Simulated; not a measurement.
# Se8Sr4Ge2, r2SCAN: a self-consistent calculation at fixed positions

Program: an electronic-structure code (development build), plane waves with its own PAW datasets. The cell is a slab in vacuum. It was generated, and needn't be a real material.

## Input

Lengths are in Å, energies in eV and positions fractional. Keys for the starting density, mixing and convergence are left out.

```yaml
crystal:
  lattice:
    - [6.511122, 0.0, 0.0]
    - [-0.124738, -10.127316, 0.0]
    - [0.0, 0.0, 21.71216465]
  atoms:
    - { symbol: Se, position: [0.136954, 0.46624, 0.3924933] }
    - { symbol: Se, position: [0.369422, 0.560568, 0.54126015] }
    - { symbol: Se, position: [0.107656, 0.073722, 0.39148561] }
    - { symbol: Se, position: [0.349486, 0.93751, 0.55911608] }
    - { symbol: Sr, position: [0.264171, 0.748129, 0.44534962] }
    - { symbol: Sr, position: [0.434778, 0.258106, 0.60851439] }
    - { symbol: Se, position: [0.772836, 0.741781, 0.42725911] }
    - { symbol: Se, position: [0.568882, 0.24891, 0.47013353] }
    - { symbol: Ge, position: [0.463394, 0.763066, 0.60430811] }
    - { symbol: Ge, position: [0.213077, 0.25846, 0.44378885] }
    - { symbol: Se, position: [0.845055, 0.740742, 0.59179886] }
    - { symbol: Se, position: [0.057067, 0.254821, 0.54401525] }
    - { symbol: Sr, position: [0.827622, 0.992549, 0.51621083] }
    - { symbol: Sr, position: [0.841882, 0.492052, 0.50539847] }
kpoints:
  mp_grid: { grid: [3, 2, 1], shift: [0.5, 0.5, 0.0] }
magnetization:
  spin_polarized: false
scf:
  occupations: { method: methfessel_paxton, width: 0.0403 }
  lower_state_search: "off"
hamiltonian:
  pseudopotentials: { kind: paw }
  xc: r2scan
efield:
  axis: 3
  dipole_correction: true
  amplitude: 0.066
basis:
  ecutwfc: 500
```

## Result

- Free energy: -66665.7308 eV per cell, -4761.8379 eV per atom (its zero depends on the PAW datasets)
- Energy extrapolated to zero smearing: -66665.7308 eV per cell
- Valence electrons: 196
- k-points at the start of the run: 3
- Spin: not polarised

Electrons near each atom are the smooth valence density's integral over a sphere (radii in Å: Se 1.40, Sr 1.40, Ge 1.40). The spheres may overlap, only waves up to 11 Å⁻¹ are summed, and the values aren't ionic charges.

| Atom | Electrons |
|---|---|
| Se 1 | 14.95 |
| Se 2 | 15.03 |
| Se 3 | 14.99 |
| Se 4 | 15.21 |
| Sr 5 | 7.98 |
| Sr 6 | 7.98 |
| Se 7 | 14.93 |
| Se 8 | 15.07 |
| Ge 9 | 13.01 |
| Ge 10 | 13.08 |
| Se 11 | 14.96 |
| Se 12 | 15.22 |
| Sr 13 | 7.99 |
| Sr 14 | 8.05 |

Long-wave Fourier components of the smooth valence density, as its integral over the cell times exp(-iG·r), in electrons:

| h k l | d, Å | Re | Im |
|---|---|---|---|
| 0 0 1 | 21.712 | -174 | 0.48 |
| 0 0 2 | 10.856 | 116 | -1.98 |
| 0 1 0 | 10.127 | -3.65 | 1.76 |
| 0 1 1 | 9.178 | -11.0 | 3.63 |
| 0 1 -1 | 9.178 | 18.5 | -2.71 |
| 0 1 2 | 7.405 | 19.4 | -11.8 |
| 0 1 -2 | 7.405 | -27.5 | -1.09 |
| 0 0 3 | 7.237 | -45.4 | 4.79 |
| 1 0 0 | 6.511 | 4.12 | -27.5 |
| 1 0 1 | 6.236 | -9.58 | 1.66 |
| 1 0 -1 | 6.236 | 4.76 | 43.6 |
| 0 1 3 | 5.888 | -18.3 | 20.4 |
| 0 1 -3 | 5.888 | 27.4 | 8.47 |
| 1 0 2 | 5.583 | 7.42 | 20.9 |

This state isn't known to be the ground state.
